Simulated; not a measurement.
# Ba2YbTaH5, PBE: a self-consistent calculation at fixed positions

Program: an electronic-structure code (development build), plane waves with its own PAW datasets. The cell is a crystal's, with a point defect. It was generated, and needn't be a real material.

## Input

Lengths are in Å, energies in eV and positions fractional. Keys for the starting density, mixing and convergence are left out.

```yaml
crystal:
  lattice:
    - [-0.038193, 4.24527, 4.164967]
    - [4.264783, -0.084443, 4.211218]
    - [4.226515, 4.253253, -0.046176]
  atoms:
    - { symbol: Ba, position: [0.259165, 0.243229, 0.251687] }
    - { symbol: Ba, position: [0.766213, 0.736695, 0.742827] }
    - { symbol: Yb, position: [0.493906, 0.503027, 0.505141] }
    - { symbol: Ta, position: [0.998815, 0.006008, 0.990067] }
    - { symbol: H, position: [0.761077, 0.237373, 0.249946] }
    - { symbol: H, position: [0.243634, 0.746969, 0.246325] }
    - { symbol: H, position: [0.21901, 0.771451, 0.769474] }
    - { symbol: H, position: [0.211538, 0.247192, 0.760549] }
    - { symbol: H, position: [0.764151, 0.765567, 0.233569] }
kpoints:
  mp_grid: { grid: [4, 4, 4], shift: [0.0, 0.5, 0.0] }
magnetization:
  spin_polarized: false
scf:
  occupations: { method: fermi_dirac }
  lower_state_search: "off"
hamiltonian:
  pseudopotentials: { kind: paw }
  xc: pbe
basis:
  ecutwfc: 420
```

## Result

- Free energy: -35706.5390 eV per cell, -3967.3932 eV per atom (its zero depends on the PAW datasets)
- Energy extrapolated to zero smearing: -35706.3985 eV per cell
- Valence electrons: 62
- k-points at the start of the run: 32
- Spin: not polarised

Electrons near each atom are the smooth valence density's integral over a sphere (radii in Å: Ba 1.40, Yb 1.40, Ta 1.40, H 0.66). The spheres may overlap, only waves up to 11 Å⁻¹ are summed, and the values aren't ionic charges.

| Atom | Electrons |
|---|---|
| Ba 1 | 7.40 |
| Ba 2 | 7.40 |
| Yb 3 | 22.10 |
| Ta 4 | 11.05 |
| H 5 | 0.65 |
| H 6 | 0.64 |
| H 7 | 0.67 |
| H 8 | 0.68 |
| H 9 | 0.66 |

Long-wave Fourier components of the smooth valence density, as its integral over the cell times exp(-iG·r), in electrons:

| h k l | d, Å | Re | Im |
|---|---|---|---|
| 0 1 0 | 4.978 | -10.4 | 0.79 |
| 0 0 1 | 4.920 | -10.5 | 0.47 |
| 1 0 0 | 4.907 | -9.51 | -1.49 |
| 1 1 1 | 4.849 | -9.66 | -0.20 |
| 1 0 1 | 4.290 | 19.7 | 1.58 |
| 0 1 1 | 4.264 | 18.2 | -1.49 |
| 1 1 0 | 4.210 | 18.1 | 0.33 |
| 1 -1 0 | 3.052 | 29.4 | 0.28 |
| 0 1 -1 | 3.038 | 29.3 | -0.02 |
| 1 1 2 | 2.998 | 28.9 | 0.17 |
| 1 0 -1 | 2.997 | 27.6 | -0.12 |
| 1 2 1 | 2.996 | 27.6 | 0.00 |
| 2 1 1 | 2.973 | 28.7 | -0.08 |
| 1 -1 1 | 2.610 | -9.46 | 0.73 |

This state isn't known to be the ground state.
